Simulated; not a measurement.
# Ni2Ag2F6, r2SCAN +U: a self-consistent calculation at fixed positions

Program: an electronic-structure code (development build), plane waves with its own PAW datasets. The cell is a known structure type with other elements put in, at an estimated volume. It was generated, and needn't be a real material.

## Input

Lengths are in Å, energies in eV and positions fractional. Keys for the starting density, mixing and convergence are left out.

```yaml
crystal:
  lattice:
    - [3.835537, 0.0, 3.835537]
    - [0.0, 3.835537, 0.0]
    - [3.835537, 0.0, -3.835537]
  atoms:
    - { symbol: Ni, position: [0.0, 0.5, 0.5], spin: 2.0 }
    - { symbol: Ni, position: [0.5, 0.5, 0.0], spin: -2.0 }
    - { symbol: Ag, position: [0.0, 0.0, 0.0], spin: 0.0 }
    - { symbol: Ag, position: [0.5, 0.0, 0.5], spin: 0.0 }
    - { symbol: F, position: [0.25, 0.5, 0.25], spin: 0.0 }
    - { symbol: F, position: [0.75, 0.5, 0.75], spin: 0.0 }
    - { symbol: F, position: [0.25, 0.5, 0.75], spin: 0.0 }
    - { symbol: F, position: [0.75, 0.5, 0.25], spin: 0.0 }
    - { symbol: F, position: [0.0, 0.0, 0.5], spin: 0.0 }
    - { symbol: F, position: [0.5, 0.0, 0.0], spin: 0.0 }
kpoints:
  mp_grid: { grid: [4, 5, 4], shift: [0.5, 0.0, 0.5] }
magnetization:
  spin_polarized: true
scf:
  occupations: { method: fermi_dirac }
hamiltonian:
  pseudopotentials: { kind: paw }
  xc: r2scan
  hubbard:
    projectors: all-electron-ortho-atomic
    sites: [{ species: Ni, l: d, u_eff: 3.72 }]
    double_counting: amf
basis:
  ecutwfc: 500
```

## Result

- Free energy: -31760.7972 eV per cell, -3176.0797 eV per atom (its zero depends on the PAW datasets)
- Energy extrapolated to zero smearing: -31760.7972 eV per cell
- Valence electrons: 116
- k-points at the start of the run: 9
- Spin: collinear
- Total spin moment of the cell: about 0.0 μB

Electrons near each atom are the smooth valence density's integral over a sphere (radii in Å: Ni 1.38, Ag 1.40, F 0.96). The spheres may overlap, only waves up to 11 Å⁻¹ are summed, and the values aren't ionic charges. The spin moments are the program's own, from other spheres that don't overlap.

| Atom | Electrons | Spin moment, μB |
|---|---|---|
| Ni 1 | 18.30 | 1.74 |
| Ni 2 | 18.30 | -1.74 |
| Ag 3 | 17.69 | 0.00 |
| Ag 4 | 17.69 | 0.00 |
| F 5 | 6.79 | 0.00 |
| F 6 | 6.79 | 0.00 |
| F 7 | 6.79 | 0.00 |
| F 8 | 6.79 | 0.00 |
| F 9 | 6.80 | 0.05 |
| F 10 | 6.80 | -0.05 |

Long-wave Fourier components of the smooth valence density, as its integral over the cell times exp(-iG·r), in electrons:

| h k l | d, Å | Re | Im |
|---|---|---|---|
| 0 1 0 | 3.836 | -12.4 | 0.00 |
| 1 0 1 | 3.836 | -12.4 | 0.00 |
| 1 0 -1 | 3.836 | -12.4 | 0.00 |
| 0 0 2 | 2.712 | 38.7 | 0.00 |
| 1 1 1 | 2.712 | 38.7 | 0.00 |
| 1 1 -1 | 2.712 | 38.7 | 0.00 |
| 1 -1 1 | 2.712 | 38.7 | 0.00 |
| 1 -1 -1 | 2.712 | 38.7 | 0.00 |
| 2 0 0 | 2.712 | 38.7 | 0.00 |
| 0 1 2 | 2.214 | 23.3 | 0.00 |
| 0 1 -2 | 2.214 | 23.3 | 0.00 |
| 2 1 0 | 2.214 | 23.3 | 0.00 |
| 2 -1 0 | 2.214 | 23.3 | 0.00 |
| 0 2 0 | 1.918 | 59.3 | 0.00 |

This state isn't known to be the ground state.
